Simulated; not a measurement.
# Zn4H4Te8, r2SCAN: a self-consistent calculation at fixed positions

Program: an electronic-structure code (development build), plane waves with its own PAW datasets. The cell is a known structure type with other elements put in, at an estimated volume. It was generated, and needn't be a real material.

## Input

Lengths are in Å, energies in eV and positions fractional. Keys for the starting density, mixing and convergence are left out.

```yaml
crystal:
  lattice:
    - [7.637718, 0.0, 0.0]
    - [3.818859, -7.029331, 0.0]
    - [0.0, 0.0, -6.076077]
  atoms:
    - { symbol: Zn, position: [0.7968, 0.0, 0.0] }
    - { symbol: Zn, position: [0.7032, 0.0, 0.5] }
    - { symbol: Zn, position: [0.2032, 0.0, 0.0] }
    - { symbol: Zn, position: [0.2968, 0.0, 0.5] }
    - { symbol: H, position: [0.4413, 0.1174, 0.8527] }
    - { symbol: H, position: [0.0587, 0.8826, 0.3527] }
    - { symbol: H, position: [0.5587, 0.8826, 0.1473] }
    - { symbol: H, position: [0.9413, 0.1174, 0.6473] }
    - { symbol: Te, position: [0.5893, 0.3214, 0.75] }
    - { symbol: Te, position: [0.9107, 0.6786, 0.25] }
    - { symbol: Te, position: [0.4107, 0.6786, 0.25] }
    - { symbol: Te, position: [0.0893, 0.3214, 0.75] }
    - { symbol: Te, position: [0.1127, 0.7746, 0.7482] }
    - { symbol: Te, position: [0.3873, 0.2254, 0.2482] }
    - { symbol: Te, position: [0.8873, 0.2254, 0.2518] }
    - { symbol: Te, position: [0.6127, 0.7746, 0.7518] }
kpoints:
  mp_grid: { grid: [3, 3, 3], shift: [0.0, 0.5, 0.0] }
magnetization:
  spin_polarized: false
scf:
  occupations: { method: cold, width: 0.017 }
  lower_state_search: "off"
hamiltonian:
  pseudopotentials: { kind: paw }
  xc: r2scan
basis:
  ecutwfc: 500
```

## Result

- Free energy: -69317.2740 eV per cell, -4332.3296 eV per atom (its zero depends on the PAW datasets)
- Energy extrapolated to zero smearing: -69317.2734 eV per cell
- Valence electrons: 180
- k-points at the start of the run: 8
- Spin: not polarised

Electrons near each atom are the smooth valence density's integral over a sphere (radii in Å: Zn 1.40, H 0.66, Te 1.40). The spheres may overlap, only waves up to 11 Å⁻¹ are summed, and the values aren't ionic charges.

| Atom | Electrons |
|---|---|
| Zn 1 | 11.21 |
| Zn 2 | 11.21 |
| Zn 3 | 11.21 |
| Zn 4 | 11.21 |
| H 5 | 0.48 |
| H 6 | 0.48 |
| H 7 | 0.48 |
| H 8 | 0.48 |
| Te 9 | 14.01 |
| Te 10 | 14.01 |
| Te 11 | 14.01 |
| Te 12 | 14.01 |
| Te 13 | 14.08 |
| Te 14 | 14.08 |
| Te 15 | 14.08 |
| Te 16 | 14.08 |

Long-wave Fourier components of the smooth valence density, as its integral over the cell times exp(-iG·r), in electrons:

| h k l | d, Å | Re | Im |
|---|---|---|---|
| 0 1 0 | 7.029 | 30.9 | 0.00 |
| 0 1 1 | 4.597 | -2.64 | 0.00 |
| 0 1 -1 | 4.597 | 2.64 | 0.00 |
| 1 0 1 | 4.504 | 9.44 | 0.00 |
| 1 0 -1 | 4.504 | 9.44 | 0.00 |
| 1 1 1 | 4.504 | 9.44 | 0.00 |
| 1 1 -1 | 4.504 | 9.44 | 0.00 |
| 2 1 0 | 3.819 | -28.3 | 0.00 |
| 0 2 0 | 3.515 | -30.4 | 0.00 |
| 2 0 0 | 3.356 | -3.44 | 0.00 |
| 2 2 0 | 3.356 | -3.44 | 0.00 |
| 1 2 1 | 3.338 | 9.86 | 0.00 |
| 1 2 -1 | 3.338 | 9.86 | 0.00 |
| 1 -1 1 | 3.338 | 9.86 | 0.00 |

This state isn't known to be the ground state.
